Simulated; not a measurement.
# Mo2O4, BLYP: a self-consistent calculation at fixed positions

Program: an electronic-structure code (development build), plane waves with its own PAW datasets. The cell is strained, with displaced atoms. It was generated, and needn't be a real material.

## Input

Lengths are in Å, energies in eV and positions fractional. Keys for the starting density, mixing and convergence are left out.

```yaml
crystal:
  lattice:
    - [4.778364, 0.007627, -0.015093]
    - [0.007627, 4.756008, -0.015974]
    - [-0.008761, -0.009272, 2.767925]
  atoms:
    - { symbol: Mo, position: [0.990247, 0.987121, 0.031904] }
    - { symbol: Mo, position: [0.471666, 0.53126, 0.533398] }
    - { symbol: O, position: [0.317373, 0.278125, 0.007801] }
    - { symbol: O, position: [0.167554, 0.800899, 0.498565] }
    - { symbol: O, position: [0.750777, 0.681177, 0.992975] }
    - { symbol: O, position: [0.804111, 0.19254, 0.499571] }
kpoints:
  mp_grid: { grid: [4, 4, 6], shift: [0.5, 0.0, 0.0] }
magnetization:
  spin_polarized: false
scf:
  occupations: { method: methfessel_paxton, width: 0.0259 }
  lower_state_search: "off"
hamiltonian:
  pseudopotentials: { kind: paw }
  xc: blyp
basis:
  ecutwfc: 420
```

## Result

- Free energy: -12215.1728 eV per cell, -2035.8621 eV per atom (its zero depends on the PAW datasets)
- Energy extrapolated to zero smearing: -12215.1728 eV per cell
- Valence electrons: 52
- k-points at the start of the run: 48
- Spin: not polarised

Electrons near each atom are the smooth valence density's integral over a sphere (radii in Å: Mo 1.40, O 0.95). The spheres may overlap, only waves up to 11 Å⁻¹ are summed, and the values aren't ionic charges.

| Atom | Electrons |
|---|---|
| Mo 1 | 14.26 |
| Mo 2 | 13.30 |
| O 3 | 5.81 |
| O 4 | 6.03 |
| O 5 | 5.86 |
| O 6 | 5.85 |

Long-wave Fourier components of the smooth valence density, as the integral over the cell of the density times exp(-iG·r), in electrons:

| h k l | d, Å | Re | Im |
|---|---|---|---|
| 1 0 0 | 4.778 | 2.37 | -0.35 |
| 0 1 0 | 4.756 | 0.51 | 2.54 |
| 1 1 0 | 3.376 | 18.0 | 2.83 |
| 1 -1 0 | 3.365 | 18.4 | -0.65 |
| 0 0 1 | 2.768 | 0.04 | -0.02 |
| 1 0 -1 | 2.402 | 6.78 | 3.75 |
| 0 1 -1 | 2.399 | 7.01 | 1.45 |
| 2 0 0 | 2.389 | 0.29 | 4.81 |
| 1 0 1 | 2.389 | 6.57 | -0.89 |
| 0 1 1 | 2.385 | 6.06 | -3.36 |
| 0 2 0 | 2.378 | -0.56 | -3.11 |
| 1 1 -1 | 2.150 | -12.8 | 0.60 |
| 1 -1 1 | 2.138 | 10.9 | -3.70 |
| 2 1 0 | 2.138 | 7.39 | -0.51 |

This state isn't known to be the ground state.
